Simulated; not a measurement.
# Mg3Ga3Bi3, a composed functional: a self-consistent calculation at fixed positions

Program: an electronic-structure code (development build), plane waves with its own PAW datasets. The cell is a known structure type with other elements put in, at an estimated volume. It was generated, and needn't be a real material.

## Input

Lengths are in Å, energies in eV and positions fractional. Keys for the starting density, mixing and convergence are left out.

```yaml
crystal:
  lattice:
    - [3.788724, 6.562258, 0.0]
    - [-3.788724, 6.562258, 0.0]
    - [0.0, 0.0, 4.597217]
  atoms:
    - { symbol: Mg, position: [0.2444, 0.7556, 0.5] }
    - { symbol: Mg, position: [0.7556, 0.0, 0.5] }
    - { symbol: Mg, position: [0.0, 0.2444, 0.5] }
    - { symbol: Ga, position: [0.0, 0.0, 0.0] }
    - { symbol: Ga, position: [0.3333, 0.3334, 0.5] }
    - { symbol: Ga, position: [0.6667, 0.6666, 0.5] }
    - { symbol: Bi, position: [0.57582, 0.42418, 0.0] }
    - { symbol: Bi, position: [0.42418, 0.0, 0.0] }
    - { symbol: Bi, position: [0.0, 0.57582, 0.0] }
kpoints:
  mp_grid: { grid: [3, 3, 4], shift: [0.0, 0.0, 0.0] }
magnetization:
  spin_polarized: false
scf:
  occupations: { method: fermi_dirac }
  lower_state_search: "off"
hamiltonian:
  pseudopotentials: { kind: paw }
  xc: { exchange: { pbe: 0.34, slater: 0.66 }, correlation: lyp }
basis:
  ecutwfc: 420
```

## Result

- Free energy: -53168.4735 eV per cell, -5907.6082 eV per atom (its zero depends on the PAW datasets)
- Energy extrapolated to zero smearing: -53168.4038 eV per cell
- Valence electrons: 114
- k-points at the start of the run: 12
- Spin: not polarised

Electrons near each atom are the smooth valence density's integral over a sphere (radii in Å: Mg 1.40, Ga 1.40, Bi 1.40). The spheres may overlap, only waves up to 11 Å⁻¹ are summed, and the values aren't ionic charges.

| Atom | Electrons |
|---|---|
| Mg 1 | 8.83 |
| Mg 2 | 8.83 |
| Mg 3 | 8.83 |
| Ga 4 | 11.92 |
| Ga 5 | 11.88 |
| Ga 6 | 11.88 |
| Bi 7 | 12.78 |
| Bi 8 | 12.78 |
| Bi 9 | 12.78 |

Long-wave Fourier components of the smooth valence density, as its integral over the cell times exp(-iG·r), in electrons:

| h k l | d, Å | Re | Im |
|---|---|---|---|
| 0 1 0 | 6.562 | -0.34 | 0.00 |
| 1 0 0 | 6.562 | -0.33 | 0.00 |
| 1 1 0 | 6.562 | -0.33 | 0.00 |
| 0 0 1 | 4.597 | -2.55 | 0.00 |
| 1 -1 0 | 3.789 | 11.6 | -1.99 |
| 1 2 0 | 3.789 | 11.6 | -1.99 |
| 2 1 0 | 3.789 | 11.6 | 1.99 |
| 0 1 1 | 3.765 | 4.46 | 0.00 |
| 0 1 -1 | 3.765 | 4.46 | 0.00 |
| 1 0 1 | 3.765 | 4.45 | 0.00 |
| 1 0 -1 | 3.765 | 4.45 | 0.00 |
| 1 1 1 | 3.765 | 4.45 | 0.00 |
| 1 1 -1 | 3.765 | 4.45 | 0.00 |
| 0 2 0 | 3.281 | 11.4 | 0.00 |

This state isn't known to be the ground state.
